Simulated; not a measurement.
# Eu2Ge2Cd2Se8, PBE: a self-consistent calculation at fixed positions

Program: an electronic-structure code (development build), plane waves with its own PAW datasets. The cell is disordered. It was generated, and needn't be a real material.

## Input

Lengths are in Å, energies in eV and positions fractional. Keys for the starting density, mixing and convergence are left out.

```yaml
crystal:
  lattice:
    - [7.190025, -0.32846, -2.189723]
    - [-1.481722, 7.761783, -0.196977]
    - [-0.366549, -0.411776, 7.2728]
  atoms:
    - { symbol: Eu, position: [0.858997, 0.926441, 0.500194] }
    - { symbol: Eu, position: [0.495398, 0.433422, 0.269883] }
    - { symbol: Ge, position: [0.848445, 0.887307, 0.967944] }
    - { symbol: Ge, position: [0.957789, 0.604119, 0.182483] }
    - { symbol: Cd, position: [0.24784, 0.047991, 0.938001] }
    - { symbol: Cd, position: [0.355719, 0.826857, 0.274414] }
    - { symbol: Se, position: [0.974443, 0.627169, 0.796364] }
    - { symbol: Se, position: [0.552864, 0.057703, 0.701583] }
    - { symbol: Se, position: [0.265408, 0.239029, 0.553341] }
    - { symbol: Se, position: [0.014985, 0.311173, 0.94837] }
    - { symbol: Se, position: [0.618396, 0.420693, 0.864915] }
    - { symbol: Se, position: [0.502505, 0.691645, 0.657597] }
    - { symbol: Se, position: [0.948331, 0.389228, 0.474831] }
    - { symbol: Se, position: [0.681668, 0.126221, 0.117131] }
kpoints:
  mp_grid: { grid: [3, 3, 3], shift: [0.5, 0.5, 0.0] }
magnetization:
  spin_polarized: false
scf:
  occupations: { method: fermi_dirac }
  lower_state_search: "off"
hamiltonian:
  pseudopotentials: { kind: paw }
  xc: pbe
basis:
  ecutwfc: 420
```

## Result

- Free energy: -86372.8013 eV per cell, -6169.4858 eV per atom (its zero depends on the PAW datasets)
- Energy extrapolated to zero smearing: -86371.8132 eV per cell
- Valence electrons: 230
- k-points at the start of the run: 14
- Spin: not polarised

Electrons near each atom are the smooth valence density's integral over a sphere (radii in Å: Eu 1.40, Ge 1.40, Cd 1.40, Se 1.40). The spheres may overlap, only waves up to 11 Å⁻¹ are summed, and the values aren't ionic charges.

| Atom | Electrons |
|---|---|
| Eu 1 | 14.62 |
| Eu 2 | 14.60 |
| Ge 3 | 12.52 |
| Ge 4 | 12.56 |
| Cd 5 | 18.59 |
| Cd 6 | 18.63 |
| Se 7 | 14.79 |
| Se 8 | 14.77 |
| Se 9 | 14.76 |
| Se 10 | 14.75 |
| Se 11 | 14.77 |
| Se 12 | 14.78 |
| Se 13 | 14.76 |
| Se 14 | 14.81 |

Long-wave Fourier components of the smooth valence density, as the integral over the cell of the density times exp(-iG·r), in electrons:

| h k l | d, Å | Re | Im |
|---|---|---|---|
| 0 1 0 | 7.626 | 5.15 | -8.86 |
| 1 0 0 | 6.854 | -0.48 | 11.3 |
| 0 0 1 | 6.787 | 13.3 | 14.0 |
| 1 0 -1 | 6.030 | 18.9 | 6.66 |
| 1 -1 0 | 5.896 | -10.9 | -11.0 |
| 0 1 -1 | 5.513 | 1.82 | -11.4 |
| 1 -1 -1 | 4.939 | -14.9 | -42.9 |
| 0 1 1 | 4.719 | 14.7 | -1.91 |
| 1 1 0 | 4.555 | -20.5 | -6.82 |
| 1 1 -1 | 4.545 | 2.56 | 26.1 |
| 1 0 1 | 4.135 | 6.44 | 9.75 |
| 1 -1 1 | 4.084 | -2.80 | -9.42 |
| 0 2 0 | 3.813 | 10.1 | 10.0 |
| 1 -2 0 | 3.763 | 2.84 | 15.3 |

This state isn't known to be the ground state. Spin polarisation was switched off, and a magnetic state may lie much lower.
